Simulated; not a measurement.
# Cu2Cr2S4, r2SCAN: a self-consistent calculation at fixed positions

Program: an electronic-structure code (development build), plane waves with its own PAW datasets. The cell is strained, with displaced atoms. It was generated, and needn't be a real material.

## Input

Lengths are in Å, energies in eV and positions fractional. Keys for the starting density, mixing and convergence are left out.

```yaml
crystal:
  lattice:
    - [5.210029, 2.865324, -0.092547]
    - [-1.864868, 3.087359, 0.036562]
    - [-0.051253, -2.012392, 6.314286]
  atoms:
    - { symbol: Cu, position: [0.075599, 0.262126, 0.440726] }
    - { symbol: Cu, position: [0.573137, 0.698798, 0.431972] }
    - { symbol: Cr, position: [0.000482, 0.010039, 0.00881] }
    - { symbol: Cr, position: [0.520215, 0.442883, 0.016192] }
    - { symbol: S, position: [0.116155, 0.374403, 0.815884] }
    - { symbol: S, position: [0.641026, 0.884836, 0.786139] }
    - { symbol: S, position: [0.411364, 0.107372, 0.226003] }
    - { symbol: S, position: [0.87141, 0.681353, 0.23779] }
kpoints:
  mp_grid: { grid: [3, 5, 3], shift: [0.5, 0.0, 0.5] }
magnetization:
  spin_polarized: false
scf:
  occupations: { method: fermi_dirac }
  lower_state_search: "off"
hamiltonian:
  pseudopotentials: { kind: paw }
  xc: r2scan
basis:
  ecutwfc: 500
```

## Result

- Free energy: -23652.7744 eV per cell, -2956.5968 eV per atom (its zero depends on the PAW datasets)
- Energy extrapolated to zero smearing: -23652.6154 eV per cell
- Valence electrons: 90
- k-points at the start of the run: 23
- Spin: not polarised

Electrons near each atom are the smooth valence density's integral over a sphere (radii in Å: Cu 1.40, Cr 1.40, S 1.32). The spheres may overlap, only waves up to 11 Å⁻¹ are summed, and the values aren't ionic charges.

| Atom | Electrons |
|---|---|
| Cu 1 | 18.40 |
| Cu 2 | 18.74 |
| Cr 3 | 13.49 |
| Cr 4 | 13.47 |
| S 5 | 5.43 |
| S 6 | 5.43 |
| S 7 | 5.55 |
| S 8 | 5.55 |

Long-wave Fourier components of the smooth valence density, as the integral over the cell of the density times exp(-iG·r), in electrons:

| h k l | d, Å | Re | Im |
|---|---|---|---|
| 0 0 1 | 6.314 | -3.33 | -16.1 |
| 1 0 0 | 5.841 | -0.23 | 2.75 |
| 1 0 -1 | 4.744 | -0.40 | -0.98 |
| 1 0 1 | 3.942 | 0.85 | 3.31 |
| 0 1 0 | 3.483 | -4.08 | -4.25 |
| 0 1 -1 | 3.447 | 5.09 | -5.70 |
| 0 0 2 | 3.157 | 29.6 | 20.4 |
| 1 -1 0 | 3.111 | 34.2 | 20.5 |
| 1 0 -2 | 3.019 | 1.53 | -1.64 |
| 1 1 -1 | 2.989 | 34.4 | 24.0 |
| 1 -1 1 | 2.949 | 1.93 | -32.2 |
| 2 0 0 | 2.920 | 36.0 | -25.7 |
| 1 1 0 | 2.885 | -1.04 | -23.5 |
| 2 0 -1 | 2.858 | 2.50 | 26.9 |

This state isn't known to be the ground state. Spin polarisation was switched off, and a magnetic state may lie much lower.
